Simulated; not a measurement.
# Sm2H4Co4, PBE: a self-consistent calculation at fixed positions

Program: an electronic-structure code (development build), plane waves with its own PAW datasets. The cell is a known structure type with other elements put in, at an estimated volume. It was generated, and needn't be a real material.

## Input

Lengths are in Å, energies in eV and positions fractional. Keys for the starting density, mixing and convergence are left out.

```yaml
crystal:
  lattice:
    - [0.0, 7.4802122, 0.0]
    - [3.7401061, 0.0, 0.0]
    - [1.87005355, 1.87005355, -4.33107215]
  symmetry: { detect: false, time_reversal: true }
  atoms:
    - { symbol: Sm, position: [0.0, 0.0, 0.0], spin: 5.0 }
    - { symbol: Sm, position: [0.5, 0.0, 0.0], spin: 5.0 }
    - { symbol: H, position: [0.1875, 0.375, 0.25] }
    - { symbol: H, position: [0.6875, 0.375, 0.25] }
    - { symbol: H, position: [0.3125, 0.625, 0.75] }
    - { symbol: H, position: [0.8125, 0.625, 0.75] }
    - { symbol: Co, position: [0.375, 0.25, 0.5], spin: 3.0 }
    - { symbol: Co, position: [0.875, 0.25, 0.5], spin: 3.0 }
    - { symbol: Co, position: [0.125, 0.75, 0.5], spin: 3.0 }
    - { symbol: Co, position: [0.625, 0.75, 0.5], spin: 3.0 }
kpoints:
  mp_grid: { grid: [3, 5, 4], shift: [0.5, 0.5, 0.5] }
magnetization:
  spin_polarized: true
scf:
  occupations: { method: fermi_dirac }
  lower_state_search: standard
hamiltonian:
  pseudopotentials: { kind: paw }
  xc: pbe
basis:
  ecutwfc: 420
```

## Result

- Free energy: -37055.2086 eV per cell, -3705.5209 eV per atom (its zero depends on the PAW datasets)
- Energy extrapolated to zero smearing: -37054.8960 eV per cell
- Valence electrons: 104
- k-points at the start of the run: 30
- Spin: collinear
- Total spin moment of the cell: about 7.7 μB

Electrons near each atom are the smooth valence density's integral over a sphere (radii in Å: Sm 1.40, H 0.66, Co 1.39). The spheres may overlap, only waves up to 11 Å⁻¹ are summed, and the values aren't ionic charges. The spin moments are the program's own, from other spheres that don't overlap.

| Atom | Electrons | Spin moment, μB |
|---|---|---|
| Sm 1 | 13.86 | 5.57 |
| Sm 2 | 13.86 | 5.57 |
| H 3 | 0.54 | 0.01 |
| H 4 | 0.54 | 0.01 |
| H 5 | 0.54 | 0.01 |
| H 6 | 0.54 | 0.01 |
| Co 7 | 16.57 | -1.12 |
| Co 8 | 16.57 | -1.12 |
| Co 9 | 16.57 | -1.12 |
| Co 10 | 16.57 | -1.12 |

Long-wave Fourier components of the smooth valence density, as its integral over the cell times exp(-iG·r), in electrons:

| h k l | d, Å | Re | Im |
|---|---|---|---|
| 0 0 1 | 4.331 | -35.3 | 0.00 |
| 0 1 1 | 3.434 | 17.7 | 0.00 |
| 2 0 1 | 3.434 | 17.7 | 0.00 |
| 0 1 0 | 3.434 | 17.7 | 0.00 |
| 2 0 0 | 3.434 | 17.7 | 0.00 |
| 2 -1 0 | 2.645 | -29.3 | 0.00 |
| 2 1 1 | 2.645 | -29.3 | 0.00 |
| 0 1 2 | 2.285 | 14.0 | 0.00 |
| 2 0 2 | 2.285 | 14.0 | 0.00 |
| 0 1 -1 | 2.285 | 14.0 | 0.00 |
| 2 0 -1 | 2.285 | 14.0 | 0.00 |
| 2 1 2 | 2.257 | 54.7 | 0.00 |
| 2 -1 1 | 2.257 | 54.7 | 0.00 |
| 2 -1 -1 | 2.257 | 54.7 | 0.00 |

This state isn't known to be the ground state. An open f shell has many self-consistent states, and a run often ends in a higher one.
